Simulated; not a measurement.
# Nd4Sn2Zn10, PBE: a self-consistent calculation at fixed positions

Program: an electronic-structure code (development build), plane waves with its own PAW datasets. The cell is disordered. It was generated, and needn't be a real material.

## Input

Lengths are in Å, energies in eV and positions fractional. Keys for the starting density, mixing and convergence are left out.

```yaml
crystal:
  lattice:
    - [7.790388, 0.059651, -0.269786]
    - [0.546539, 6.915045, 1.614529]
    - [0.138952, 0.810566, 6.573981]
  atoms:
    - { symbol: Nd, position: [0.295355, 0.44681, 0.457792] }
    - { symbol: Nd, position: [0.939361, 0.788438, 0.281347] }
    - { symbol: Nd, position: [0.195395, 0.555436, 0.915157] }
    - { symbol: Nd, position: [0.264751, 0.013297, 0.957451] }
    - { symbol: Sn, position: [0.193726, 0.947319, 0.529076] }
    - { symbol: Sn, position: [0.528412, 0.302123, 0.109251] }
    - { symbol: Zn, position: [0.488041, 0.938333, 0.352919] }
    - { symbol: Zn, position: [0.643931, 0.159432, 0.517473] }
    - { symbol: Zn, position: [0.788183, 0.451349, 0.213814] }
    - { symbol: Zn, position: [0.55138, 0.822694, 0.787868] }
    - { symbol: Zn, position: [0.682285, 0.053888, 0.949044] }
    - { symbol: Zn, position: [0.651088, 0.556331, 0.499164] }
    - { symbol: Zn, position: [0.009637, 0.209641, 0.163412] }
    - { symbol: Zn, position: [0.95285, 0.214583, 0.559868] }
    - { symbol: Zn, position: [0.860063, 0.768068, 0.724659] }
    - { symbol: Zn, position: [0.793808, 0.393551, 0.863306] }
kpoints:
  mp_grid: { grid: [3, 3, 3], shift: [0.5, 0.5, 0.5] }
magnetization:
  spin_polarized: false
scf:
  occupations: { method: fermi_dirac }
  lower_state_search: "off"
hamiltonian:
  pseudopotentials: { kind: paw }
  xc: pbe
basis:
  ecutwfc: 420
```

## Result

- Free energy: -74555.2961 eV per cell, -4659.7060 eV per atom (its zero depends on the PAW datasets)
- Energy extrapolated to zero smearing: -74554.0753 eV per cell
- Valence electrons: 204
- k-points at the start of the run: 14
- Spin: not polarised

Electrons near each atom are the smooth valence density's integral over a sphere (radii in Å: Nd 1.40, Sn 1.40, Zn 1.40). The spheres may overlap, only waves up to 11 Å⁻¹ are summed, and the values aren't ionic charges.

| Atom | Electrons |
|---|---|
| Nd 1 | 11.55 |
| Nd 2 | 11.60 |
| Nd 3 | 11.62 |
| Nd 4 | 11.59 |
| Sn 5 | 12.45 |
| Sn 6 | 12.55 |
| Zn 7 | 11.35 |
| Zn 8 | 11.41 |
| Zn 9 | 11.53 |
| Zn 10 | 11.26 |
| Zn 11 | 11.33 |
| Zn 12 | 11.31 |
| Zn 13 | 11.43 |
| Zn 14 | 11.28 |
| Zn 15 | 11.25 |
| Zn 16 | 11.43 |

Long-wave Fourier components of the smooth valence density, as its integral over the cell times exp(-iG·r), in electrons:

| h k l | d, Å | Re | Im |
|---|---|---|---|
| 1 0 0 | 7.766 | -2.33 | 23.4 |
| 0 1 0 | 6.659 | 8.44 | -12.8 |
| 0 0 1 | 6.212 | -6.92 | -1.28 |
| 0 1 1 | 5.619 | -20.0 | -3.20 |
| 1 1 0 | 5.284 | 2.22 | -11.7 |
| 1 0 -1 | 4.952 | 3.31 | 2.09 |
| 1 -1 0 | 4.853 | -15.5 | -10.8 |
| 1 0 1 | 4.756 | -2.73 | -1.02 |
| 1 1 1 | 4.630 | -5.49 | 2.66 |
| 1 -1 -1 | 4.479 | -0.87 | 2.03 |
| 0 1 -1 | 3.915 | 13.3 | -13.7 |
| 2 0 0 | 3.883 | -9.79 | -10.1 |
| 1 1 -1 | 3.608 | -5.39 | 12.3 |
| 2 1 0 | 3.487 | 14.9 | -13.6 |

This state isn't known to be the ground state.
